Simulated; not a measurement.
# F3KCu, PBE with spin-orbit coupling: a self-consistent calculation at fixed positions

Program: an electronic-structure code (development build), plane waves with its own PAW datasets. The cell is a known structure type with other elements put in, at an estimated volume. It was generated, and needn't be a real material.

## Input

Lengths are in Å, energies in eV and positions fractional. Keys for the starting density, mixing and convergence are left out.

```yaml
crystal:
  lattice:
    - [4.172292, 0.0, 0.0]
    - [0.0, 4.172292, 0.0]
    - [0.0, 0.0, 4.172292]
  atoms:
    - { symbol: F, position: [0.5, 0.0, 0.0] }
    - { symbol: F, position: [0.0, 0.5, 0.0] }
    - { symbol: F, position: [0.0, 0.0, 0.5] }
    - { symbol: K, position: [0.5, 0.5, 0.5] }
    - { symbol: Cu, position: [0.0, 0.0, 0.0], spin: 1, spin_axis: [0.0, 0.0, 1.0] }
kpoints:
  mp_grid: { grid: [4, 4, 4], shift: [0.5, 0.5, 0.5] }
magnetization:
  noncollinear: true
  spin_orbit: true
scf:
  occupations: { method: fermi_dirac }
hamiltonian:
  pseudopotentials: { kind: paw_fr }
  xc: pbe
basis:
  ecutwfc: 420
```

## Result

- Free energy: -10590.5234 eV per cell, -2118.1047 eV per atom (its zero depends on the PAW datasets)
- Energy extrapolated to zero smearing: -10590.4949 eV per cell
- Valence electrons: 49
- k-points at the start of the run: 6
- Spin: spinor wavefunctions
- Total spin moment of the cell: about (0.0, 0.0, 0.8) μB

Electrons near each atom are the smooth valence density's integral over a sphere (radii in Å: F 0.96, K 1.40, Cu 1.40). The spheres may overlap, only waves up to 11 Å⁻¹ are summed, and the values aren't ionic charges. The spin moments are the program's own, under a smooth weight round each atom that overlaps its neighbours', so an atom can show some of a neighbour's spin and they needn't add up to the total.

| Atom | Electrons | Spin moment (x, y, z), μB |
|---|---|---|
| F 1 | 6.68 | 0.00, 0.00, 0.09 |
| F 2 | 6.68 | 0.00, 0.00, 0.09 |
| F 3 | 6.68 | 0.00, 0.00, 0.09 |
| K 4 | 7.74 | 0.00, 0.00, 0.00 |
| Cu 5 | 18.37 | 0.00, 0.00, 0.60 |

Long-wave Fourier components of the smooth valence density, as the integral over the cell of the density times exp(-iG·r), in electrons:

| h k l | d, Å | Re | Im |
|---|---|---|---|
| 0 0 1 | 4.172 | 15.9 | 0.00 |
| 0 1 0 | 4.172 | 15.9 | 0.00 |
| 1 0 0 | 4.172 | 15.9 | 0.00 |
| 0 1 1 | 2.950 | 13.8 | 0.00 |
| 0 1 -1 | 2.950 | 13.8 | 0.00 |
| 1 0 1 | 2.950 | 13.8 | 0.00 |
| 1 0 -1 | 2.950 | 13.8 | 0.00 |
| 1 1 0 | 2.950 | 13.8 | 0.00 |
| 1 -1 0 | 2.950 | 13.8 | 0.00 |
| 1 1 1 | 2.409 | -5.30 | 0.00 |
| 1 1 -1 | 2.409 | -5.30 | 0.00 |
| 1 -1 1 | 2.409 | -5.30 | 0.00 |
| 1 -1 -1 | 2.409 | -5.30 | 0.00 |
| 0 0 2 | 2.086 | 27.4 | 0.00 |

A later search on this cell and these settings reached a state 1.2 meV per atom lower, so the state above isn't the ground state.
